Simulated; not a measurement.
# Ag5Ba2LaS6, PBE: a self-consistent calculation at fixed positions

Program: an electronic-structure code (development build), plane waves with its own PAW datasets. The cell is a slab in vacuum. It was generated, and needn't be a real material.

## Input

Lengths are in Å, energies in eV and positions fractional. Keys for the starting density, mixing and convergence are left out.

```yaml
crystal:
  lattice:
    - [11.311307, 0.0, 0.0]
    - [0.098473, 4.288506, 0.0]
    - [0.0, 0.0, 24.10893189]
  atoms:
    - { symbol: Ag, position: [0.783204, 0.700394, 0.54249462] }
    - { symbol: Ag, position: [0.300854, 0.691422, 0.52172646] }
    - { symbol: Ag, position: [0.039163, 0.678887, 0.53223128] }
    - { symbol: Ba, position: [0.299508, 0.202246, 0.38583266] }
    - { symbol: Ba, position: [0.710061, 0.70566, 0.38400212] }
    - { symbol: La, position: [0.534486, 0.188471, 0.5319022] }
    - { symbol: S, position: [0.955758, 0.675603, 0.61599788] }
    - { symbol: S, position: [0.125426, 0.683045, 0.44125072] }
    - { symbol: S, position: [0.610306, 0.684004, 0.61071728] }
    - { symbol: S, position: [0.467228, 0.667884, 0.44846926] }
    - { symbol: Ag, position: [0.988975, 0.196577, 0.44452862] }
    - { symbol: Ag, position: [0.100011, 0.203709, 0.61564137] }
    - { symbol: S, position: [0.759523, 0.207625, 0.4753849] }
    - { symbol: S, position: [0.312408, 0.159291, 0.58267117] }
kpoints:
  mp_grid: { grid: [2, 4, 1], shift: [0.5, 0.5, 0.0] }
magnetization:
  spin_polarized: false
scf:
  occupations: { method: fermi_dirac }
hamiltonian:
  pseudopotentials: { kind: paw }
  xc: pbe
basis:
  ecutwfc: 420
efield:
  axis: 3
  dipole_correction: true
```

## Result

- Free energy: -61522.9111 eV per cell, -4394.4936 eV per atom (its zero depends on the PAW datasets)
- Energy extrapolated to zero smearing: -61522.8034 eV per cell
- Valence electrons: 162
- k-points at the start of the run: 4
- Spin: not polarised

Electrons near each atom are the smooth valence density's integral over a sphere (radii in Å: Ag 1.40, Ba 1.40, La 1.40, S 1.32). The spheres may overlap, only waves up to 11 Å⁻¹ are summed, and the values aren't ionic charges.

| Atom | Electrons |
|---|---|
| Ag 1 | 17.99 |
| Ag 2 | 18.04 |
| Ag 3 | 18.24 |
| Ba 4 | 7.32 |
| Ba 5 | 7.33 |
| La 6 | 8.17 |
| S 7 | 5.27 |
| S 8 | 5.32 |
| S 9 | 5.14 |
| S 10 | 5.33 |
| Ag 11 | 17.92 |
| Ag 12 | 17.91 |
| S 13 | 5.29 |
| S 14 | 5.25 |

Long-wave Fourier components of the smooth valence density, as its integral over the cell times exp(-iG·r), in electrons:

| h k l | d, Å | Re | Im |
|---|---|---|---|
| 0 0 1 | 24.109 | -144 | 12.6 |
| 0 0 2 | 12.055 | 97.5 | -21.3 |
| 1 0 0 | 11.308 | 31.8 | -10.6 |
| 1 0 1 | 10.238 | -23.8 | 17.5 |
| 1 0 -1 | 10.238 | -32.0 | 0.15 |
| 1 0 2 | 8.247 | 12.1 | -15.1 |
| 1 0 -2 | 8.247 | 23.6 | 6.55 |
| 0 0 3 | 8.036 | -45.2 | 23.4 |
| 1 0 3 | 6.551 | -1.61 | 3.90 |
| 1 0 -3 | 6.551 | -9.58 | -5.30 |
| 0 0 4 | 6.027 | 6.52 | -19.6 |
| 2 0 0 | 5.654 | 4.53 | -8.48 |
| 2 0 1 | 5.505 | 5.05 | 9.18 |
| 2 0 -1 | 5.505 | -13.6 | -0.05 |

This state isn't known to be the ground state.
